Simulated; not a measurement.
# O6Sr2CuSe, RPBE with spin-orbit coupling: a self-consistent calculation at fixed positions

Program: an electronic-structure code (development build), plane waves with its own PAW datasets. The cell is a known structure type with other elements put in, at an estimated volume. It was generated, and needn't be a real material.

## Input

Lengths are in Å, energies in eV and positions fractional. Keys for the starting density, mixing and convergence are left out.

```yaml
crystal:
  lattice:
    - [0.0, 5.28635, 0.0]
    - [5.28635, 0.0, 0.0]
    - [2.643175, 2.643175, -4.120604]
  atoms:
    - { symbol: O, position: [0.206, 0.297, 0.0] }
    - { symbol: O, position: [0.297, 0.794, 0.0] }
    - { symbol: O, position: [0.794, 0.703, 0.0] }
    - { symbol: O, position: [0.703, 0.206, 0.0] }
    - { symbol: O, position: [0.28, 0.28, 0.44] }
    - { symbol: O, position: [0.72, 0.72, 0.56] }
    - { symbol: Sr, position: [0.75, 0.25, 0.5] }
    - { symbol: Sr, position: [0.25, 0.75, 0.5] }
    - { symbol: Cu, position: [0.0, 0.0, 0.0] }
    - { symbol: Se, position: [0.5, 0.5, 0.0] }
kpoints:
  mp_grid: { grid: [4, 4, 5], shift: [0.0, 0.0, 0.0] }
magnetization:
  noncollinear: true
  spin_orbit: true
scf:
  occupations: { method: fermi_dirac }
hamiltonian:
  pseudopotentials: { kind: paw_fr }
  xc: rpbe
basis:
  ecutwfc: 420
```

## Result

- Free energy: -22624.2792 eV per cell, -2262.4279 eV per atom (its zero depends on the PAW datasets)
- Energy extrapolated to zero smearing: -22624.2298 eV per cell
- Valence electrons: 91
- k-points at the start of the run: 42
- Spin: spinor wavefunctions, with every site's spin moment under 0.01 μB

Electrons near each atom are the smooth valence density's integral over a sphere (radii in Å: O 0.95, Sr 1.40, Cu 1.40, Se 1.40). The spheres may overlap, only waves up to 11 Å⁻¹ are summed, and the values aren't ionic charges.

| Atom | Electrons |
|---|---|
| O 1 | 5.73 |
| O 2 | 5.73 |
| O 3 | 5.73 |
| O 4 | 5.73 |
| O 5 | 5.73 |
| O 6 | 5.73 |
| Sr 7 | 8.06 |
| Sr 8 | 8.06 |
| Cu 9 | 19.29 |
| Se 10 | 16.79 |

Long-wave Fourier components of the smooth valence density, as its integral over the cell times exp(-iG·r), in electrons:

| h k l | d, Å | Re | Im |
|---|---|---|---|
| 0 1 0 | 4.450 | 1.49 | 0.00 |
| 0 1 1 | 4.450 | 1.49 | 0.00 |
| 1 0 0 | 4.450 | 1.49 | 0.00 |
| 1 0 1 | 4.450 | 1.49 | 0.00 |
| 0 0 1 | 4.121 | 27.0 | 0.00 |
| 1 1 1 | 3.738 | 24.2 | 0.00 |
| 1 -1 0 | 3.738 | 24.2 | 0.00 |
| 1 1 0 | 2.769 | 22.9 | 0.00 |
| 1 -1 1 | 2.769 | 22.9 | 0.00 |
| 1 -1 -1 | 2.769 | 22.9 | 0.00 |
| 1 1 2 | 2.769 | 22.9 | 0.00 |
| 0 2 1 | 2.643 | 25.6 | 0.00 |
| 2 0 1 | 2.643 | 25.6 | 0.00 |
| 0 1 -1 | 2.438 | 7.81 | 0.00 |

A later search on this cell and these settings reached a state 2.5 meV per atom lower, so the state above isn't the ground state.
